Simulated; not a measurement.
# Ge2Ca4, PBE with spin-orbit coupling: a self-consistent calculation at fixed positions

Program: an electronic-structure code (development build), plane waves with its own PAW datasets. The cell is a known structure type with other elements put in, then strained and with its atoms displaced. It was generated, and needn't be a real material.

## Input

Lengths are in Å, energies in eV and positions fractional. Keys for the starting density, mixing and convergence are left out.

```yaml
crystal:
  lattice:
    - [2.739857, 4.767982, 0.067997]
    - [-2.774871, 4.788198, 0.118978]
    - [-0.066385, 0.140568, 6.914333]
  atoms:
    - { symbol: Ge, position: [0.31483, 0.355703, 0.277525] }
    - { symbol: Ge, position: [0.666147, 0.675742, 0.766738] }
    - { symbol: Ca, position: [0.995516, 0.012759, 0.02863] }
    - { symbol: Ca, position: [0.999613, 0.999338, 0.523386] }
    - { symbol: Ca, position: [0.342685, 0.340432, 0.789541] }
    - { symbol: Ca, position: [0.690768, 0.660638, 0.307023] }
kpoints:
  mp_grid: { grid: [4, 4, 3], shift: [0.0, 0.0, 0.5] }
magnetization:
  noncollinear: true
  spin_orbit: true
scf:
  occupations: { method: fermi_dirac, width: 0.0673 }
hamiltonian:
  pseudopotentials: { kind: paw_fr }
  xc: pbe
basis:
  ecutwfc: 420
```

## Result

- Free energy: -15860.5598 eV per cell, -2643.4266 eV per atom (its zero depends on the PAW datasets)
- Energy extrapolated to zero smearing: -15860.5512 eV per cell
- Valence electrons: 68
- k-points at the start of the run: 26
- Spin: spinor wavefunctions, with every site's spin moment under 0.01 μB

Electrons near each atom are the smooth valence density's integral over a sphere (radii in Å: Ge 1.40, Ca 1.40). The spheres may overlap, only waves up to 11 Å⁻¹ are summed, and the values aren't ionic charges.

| Atom | Electrons |
|---|---|
| Ge 1 | 12.72 |
| Ge 2 | 12.72 |
| Ca 3 | 8.38 |
| Ca 4 | 8.39 |
| Ca 5 | 8.40 |
| Ca 6 | 8.42 |

Long-wave Fourier components of the smooth valence density, as its integral over the cell times exp(-iG·r), in electrons:

| h k l | d, Å | Re | Im |
|---|---|---|---|
| 0 0 1 | 6.909 | -1.83 | 0.13 |
| 0 1 0 | 4.789 | -5.89 | 0.73 |
| 1 1 0 | 4.775 | -4.86 | 0.96 |
| 1 0 0 | 4.761 | -2.66 | 0.32 |
| 0 1 1 | 4.004 | -6.85 | 0.00 |
| 1 1 1 | 4.003 | 8.83 | 0.47 |
| 1 0 1 | 3.927 | -8.20 | -3.41 |
| 1 0 -1 | 3.914 | 8.34 | 2.11 |
| 0 1 -1 | 3.871 | 8.71 | -2.80 |
| 1 1 -1 | 3.857 | -6.81 | 0.27 |
| 0 0 2 | 3.455 | -18.5 | 8.77 |
| 1 1 2 | 2.853 | 22.8 | -10.5 |
| 0 1 2 | 2.851 | 24.0 | -10.5 |
| 1 0 2 | 2.801 | 22.0 | -7.71 |

This state isn't known to be the ground state.
